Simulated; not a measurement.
# Na2O8V2Ca2, a composed functional: a self-consistent calculation at fixed positions

Program: an electronic-structure code (development build), plane waves with its own PAW datasets. The cell is strained, with displaced atoms. It was generated, and needn't be a real material.

## Input

Lengths are in Å, energies in eV and positions fractional. Keys for the starting density, mixing and convergence are left out.

```yaml
crystal:
  lattice:
    - [2.98488027, 4.74625044, -0.00099659]
    - [2.9964285, -4.75356245, 0.01043569]
    - [-0.01147511, 0.00879995, -7.30778135]
  atoms:
    - { symbol: Na, position: [0.48087449, 0.49229688, 0.99595456] }
    - { symbol: Na, position: [0.50884928, 0.51394147, 0.50343374] }
    - { symbol: O, position: [0.24455968, 0.74813613, 0.43885461] }
    - { symbol: O, position: [0.73969819, 0.24489525, 0.92995602] }
    - { symbol: O, position: [0.74933219, 0.24208582, 0.55948746] }
    - { symbol: O, position: [0.26372054, 0.75814333, 0.05698407] }
    - { symbol: O, position: [0.70620657, 0.81706574, 0.74733345] }
    - { symbol: O, position: [0.29198509, 0.16778728, 0.2573356] }
    - { symbol: O, position: [0.83239042, 0.72493193, 0.25569616] }
    - { symbol: O, position: [0.16950066, 0.29058615, 0.73781583] }
    - { symbol: V, position: [0.85547398, 0.14557461, 0.75232589] }
    - { symbol: V, position: [0.13844998, 0.85021793, 0.25477789] }
    - { symbol: Ca, position: [0.1755355, 0.83402473, 0.75042125] }
    - { symbol: Ca, position: [0.83388375, 0.17215686, 0.23878143] }
kpoints:
  mp_grid: { grid: [4, 4, 3], shift: [0.5, 0.5, 0.5] }
magnetization:
  spin_polarized: false
scf:
  occupations: { method: fermi_dirac, width: 0.046 }
  lower_state_search: "off"
hamiltonian:
  pseudopotentials: { kind: paw }
  xc:
    exchange: { pbe: { weight: 1.0, kappa: 0.991, mu: 0.177 } }
    correlation: lyp
total_charge: 1
basis:
  ecutwfc: 420
```

## Result

- Free energy: -16924.5144 eV per cell, -1208.8939 eV per atom (its zero depends on the PAW datasets)
- Energy extrapolated to zero smearing: -16924.4818 eV per cell
- Valence electrons: 111
- k-points at the start of the run: 24
- Spin: not polarised

Electrons near each atom are the smooth valence density's integral over a sphere (radii in Å: Na 1.40, O 0.95, V 1.40, Ca 1.40). The spheres may overlap, only waves up to 11 Å⁻¹ are summed, and the values aren't ionic charges.

| Atom | Electrons |
|---|---|
| Na 1 | 8.29 |
| Na 2 | 8.30 |
| O 3 | 5.69 |
| O 4 | 5.72 |
| O 5 | 5.64 |
| O 6 | 5.61 |
| O 7 | 5.71 |
| O 8 | 5.76 |
| O 9 | 5.86 |
| O 10 | 5.79 |
| V 11 | 15.79 |
| V 12 | 15.94 |
| Ca 13 | 8.33 |
| Ca 14 | 8.31 |

Long-wave Fourier components of the smooth valence density, as its integral over the cell times exp(-iG·r), in electrons:

| h k l | d, Å | Re | Im |
|---|---|---|---|
| 0 0 1 | 7.308 | -0.68 | 0.82 |
| 0 1 0 | 5.067 | 7.90 | 0.73 |
| 1 0 0 | 5.056 | 6.77 | -0.52 |
| 1 -1 0 | 4.750 | -3.17 | 1.01 |
| 0 1 -1 | 4.172 | -12.2 | -0.48 |
| 1 0 -1 | 4.161 | 11.2 | 0.76 |
| 0 1 1 | 4.156 | 12.8 | -1.99 |
| 1 0 1 | 4.155 | -13.0 | -1.57 |
| 1 -1 1 | 3.987 | -21.9 | 0.73 |
| 1 -1 -1 | 3.978 | 20.2 | 1.18 |
| 0 0 2 | 3.654 | -22.5 | 0.56 |
| 1 1 0 | 2.991 | 41.3 | 0.41 |
| 0 1 -2 | 2.969 | -29.2 | 0.27 |
| 1 0 -2 | 2.963 | -31.5 | -0.82 |

This state isn't known to be the ground state.
